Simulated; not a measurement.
# Ag4O4Ni2, r2SCAN +U: a self-consistent calculation at fixed positions

Program: an electronic-structure code (development build), plane waves with its own PAW datasets. The cell matches entry 1528977 of the Crystallography Open Database, at 1.015 times its volume per atom.

## Input

Lengths are in Å, energies in eV and positions fractional. Keys for the starting density, mixing and convergence are left out.

```yaml
crystal:
  lattice:
    - [1.46489905, 0.84576071, 8.07171486]
    - [-2.92979809, 1.69152143, 16.14342973]
    - [0.0, -1.69152143, 8.07171486]
  atoms:
    - { symbol: Ag, position: [0.2137, 0.10685, 0.2137] }
    - { symbol: Ag, position: [0.2137, 0.60685, 0.2137] }
    - { symbol: Ag, position: [0.7863, 0.39315, 0.7863] }
    - { symbol: Ag, position: [0.7863, 0.89315, 0.7863] }
    - { symbol: O, position: [0.3762, 0.1881, 0.3762] }
    - { symbol: O, position: [0.3762, 0.6881, 0.3762] }
    - { symbol: O, position: [0.6238, 0.3119, 0.6238] }
    - { symbol: O, position: [0.6238, 0.8119, 0.6238] }
    - { symbol: Ni, position: [0.0, 0.0, 0.0], spin: 2.0 }
    - { symbol: Ni, position: [0.0, 0.5, 0.0], spin: 2.0 }
kpoints:
  mp_grid: { grid: [7, 4, 7], shift: [0.0, 0.0, 0.0] }
magnetization:
  spin_polarized: true
scf:
  occupations: { method: tetrahedron }
hamiltonian:
  pseudopotentials: { kind: paw }
  xc: r2scan
  hubbard:
    projectors: all-electron-ortho-atomic
    sites: [{ species: Ni, l: d, u_eff: 5.43 }]
basis:
  ecutwfc: 500
```

## Result

- Free energy: -44373.2445 eV per cell, -4437.3245 eV per atom (its zero depends on the PAW datasets)
- Valence electrons: 136
- k-points at the start of the run: 60
- Spin: collinear
- Total spin moment of the cell: about 2.6 μB

Electrons near each atom are the smooth valence density's integral over a sphere (radii in Å: Ag 1.40, O 0.95, Ni 1.38). The spheres may overlap, only waves up to 11 Å⁻¹ are summed, and the values aren't ionic charges. The spin moments are the program's own, from other spheres that don't overlap.

| Atom | Electrons | Spin moment, μB |
|---|---|---|
| Ag 1 | 18.01 | 0.00 |
| Ag 2 | 18.01 | 0.00 |
| Ag 3 | 18.01 | 0.00 |
| Ag 4 | 18.01 | 0.00 |
| O 5 | 5.66 | -0.17 |
| O 6 | 5.66 | -0.17 |
| O 7 | 5.66 | -0.17 |
| O 8 | 5.66 | -0.17 |
| Ni 9 | 18.14 | 1.52 |
| Ni 10 | 18.14 | 1.52 |

Long-wave Fourier components of the smooth valence density, as its integral over the cell times exp(-iG·r), in electrons:

| h k l | d, Å | Re | Im |
|---|---|---|---|
| 1 2 1 | 8.072 | 5.23 | 0.00 |
| 2 4 2 | 4.036 | 17.4 | 0.00 |
| 3 6 3 | 2.691 | 53.9 | 0.00 |
| 0 0 1 | 2.523 | 23.4 | 0.00 |
| 1 0 0 | 2.523 | 23.4 | 0.00 |
| 0 2 0 | 2.523 | 23.3 | 0.00 |
| 1 2 0 | 2.483 | -14.2 | 0.00 |
| 0 2 1 | 2.483 | -14.2 | 0.00 |
| 1 0 1 | 2.483 | -14.2 | 0.00 |
| 2 2 1 | 2.340 | 33.7 | 0.00 |
| 1 2 2 | 2.340 | 33.7 | 0.00 |
| 1 4 1 | 2.340 | 33.7 | 0.00 |
| 2 4 1 | 2.248 | 68.5 | 0.00 |
| 1 4 2 | 2.248 | 68.5 | 0.00 |

This state isn't known to be the ground state.
